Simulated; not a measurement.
# SmNi2Ge2, r2SCAN: a self-consistent calculation at fixed positions

Program: an electronic-structure code (development build), plane waves with its own PAW datasets. The cell is a known structure type with other elements put in, at an estimated volume. It was generated, and needn't be a real material.

## Input

Lengths are in Å, energies in eV and positions fractional. Keys for the starting density, mixing and convergence are left out.

```yaml
crystal:
  lattice:
    - [0.0, 4.095913, 0.0]
    - [4.095913, 0.0, 0.0]
    - [2.047957, 2.047957, -4.705963]
  atoms:
    - { symbol: Sm, position: [0.0, 0.0, 0.0] }
    - { symbol: Ni, position: [0.75, 0.25, 0.5] }
    - { symbol: Ni, position: [0.25, 0.75, 0.5] }
    - { symbol: Ge, position: [0.375, 0.375, 0.25] }
    - { symbol: Ge, position: [0.625, 0.625, 0.75] }
kpoints:
  mp_grid: { grid: [5, 5, 4], shift: [0.5, 0.5, 0.5] }
magnetization:
  spin_polarized: false
scf:
  occupations: { method: fermi_dirac }
  lower_state_search: standard
hamiltonian:
  pseudopotentials: { kind: paw }
  xc: r2scan
basis:
  ecutwfc: 500
```

## Result

- Free energy: -28552.7911 eV per cell, -5710.5582 eV per atom (its zero depends on the PAW datasets)
- Energy extrapolated to zero smearing: -28552.6724 eV per cell
- Valence electrons: 80
- k-points at the start of the run: 50 (the crystal's symmetry wasn't imposed)
- Spin: not polarised

Electrons near each atom are the smooth valence density's integral over a sphere (radii in Å: Sm 1.40, Ni 1.38, Ge 1.40). The spheres may overlap, only waves up to 11 Å⁻¹ are summed, and the values aren't ionic charges.

| Atom | Electrons |
|---|---|
| Sm 1 | 13.81 |
| Ni 2 | 17.80 |
| Ni 3 | 17.80 |
| Ge 4 | 13.34 |
| Ge 5 | 13.34 |

Long-wave Fourier components of the smooth valence density, as its integral over the cell times exp(-iG·r), in electrons:

| h k l | d, Å | Re | Im |
|---|---|---|---|
| 0 0 1 | 4.706 | -19.9 | 0.00 |
| 0 1 1 | 3.756 | -4.91 | 0.00 |
| 1 0 1 | 3.756 | -4.91 | 0.00 |
| 0 1 0 | 3.756 | -4.91 | 0.00 |
| 1 0 0 | 3.756 | -4.91 | 0.00 |
| 1 -1 0 | 2.896 | 0.45 | 0.00 |
| 1 1 1 | 2.896 | 0.44 | 0.00 |
| 0 1 2 | 2.491 | 19.2 | 0.00 |
| 1 0 2 | 2.491 | 19.2 | 0.00 |
| 0 1 -1 | 2.491 | 19.2 | 0.00 |
| 1 0 -1 | 2.491 | 19.2 | 0.00 |
| 1 1 2 | 2.467 | 31.4 | 0.00 |
| 1 -1 1 | 2.467 | 31.4 | 0.00 |
| 1 -1 -1 | 2.467 | 31.4 | 0.00 |

This state isn't known to be the ground state.
